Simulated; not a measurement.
# CaF6Tl, PBE: a self-consistent calculation at fixed positions

Program: an electronic-structure code (development build), plane waves with its own PAW datasets. The cell is a known structure type with other elements put in, at an estimated volume. It was generated, and needn't be a real material.

## Input

Lengths are in Å, energies in eV and positions fractional. Keys for the starting density, mixing and convergence are left out.

```yaml
crystal:
  lattice:
    - [2.739431, 4.744832, 0.0]
    - [-2.739431, 4.744832, 0.0]
    - [-2.739431, 1.581607, 5.134011]
  atoms:
    - { symbol: Ca, position: [0.5, 0.0, 0.5] }
    - { symbol: F, position: [0.249, 0.846, 0.79] }
    - { symbol: F, position: [0.905, 0.459, 0.79] }
    - { symbol: F, position: [0.636, 0.115, 0.79] }
    - { symbol: F, position: [0.751, 0.154, 0.21] }
    - { symbol: F, position: [0.095, 0.541, 0.21] }
    - { symbol: F, position: [0.364, 0.885, 0.21] }
    - { symbol: Tl, position: [0.0, 0.0, 0.0] }
kpoints:
  mp_grid: { grid: [4, 5, 4], shift: [0.5, 0.5, 0.5] }
magnetization:
  spin_polarized: false
scf:
  occupations: { method: fermi_dirac }
  lower_state_search: "off"
hamiltonian:
  pseudopotentials: { kind: paw }
  xc: pbe
basis:
  ecutwfc: 420
```

## Result

- Free energy: -18111.4708 eV per cell, -2263.9339 eV per atom (its zero depends on the PAW datasets)
- Energy extrapolated to zero smearing: -18111.3625 eV per cell
- Valence electrons: 65
- k-points at the start of the run: 40
- Spin: not polarised

Electrons near each atom are the smooth valence density's integral over a sphere (radii in Å: Ca 1.40, F 0.96, Tl 1.40). The spheres may overlap, only waves up to 11 Å⁻¹ are summed, and the values aren't ionic charges.

| Atom | Electrons |
|---|---|
| Ca 1 | 8.40 |
| F 2 | 6.69 |
| F 3 | 6.69 |
| F 4 | 6.69 |
| F 5 | 6.69 |
| F 6 | 6.69 |
| F 7 | 6.69 |
| Tl 8 | 11.93 |

Long-wave Fourier components of the smooth valence density, as its integral over the cell times exp(-iG·r), in electrons:

| h k l | d, Å | Re | Im |
|---|---|---|---|
| 0 0 1 | 5.134 | 12.0 | 0.00 |
| 0 1 1 | 4.535 | 4.26 | 0.00 |
| 1 1 0 | 4.535 | 4.26 | 0.00 |
| 1 0 0 | 4.535 | 4.26 | 0.00 |
| 0 1 0 | 4.040 | 19.7 | 0.00 |
| 1 0 -1 | 4.040 | 19.7 | 0.00 |
| 1 1 1 | 4.040 | 19.7 | 0.00 |
| 0 1 2 | 2.990 | 9.46 | 0.00 |
| 1 0 1 | 2.990 | 9.46 | 0.00 |
| 1 1 -1 | 2.990 | 9.46 | 0.00 |
| 1 2 1 | 2.739 | -3.45 | 0.00 |
| 1 -1 -1 | 2.739 | -3.45 | 0.00 |
| 2 1 0 | 2.739 | -3.45 | 0.00 |
| 0 1 -1 | 2.584 | 0.79 | 0.00 |

This state isn't known to be the ground state.
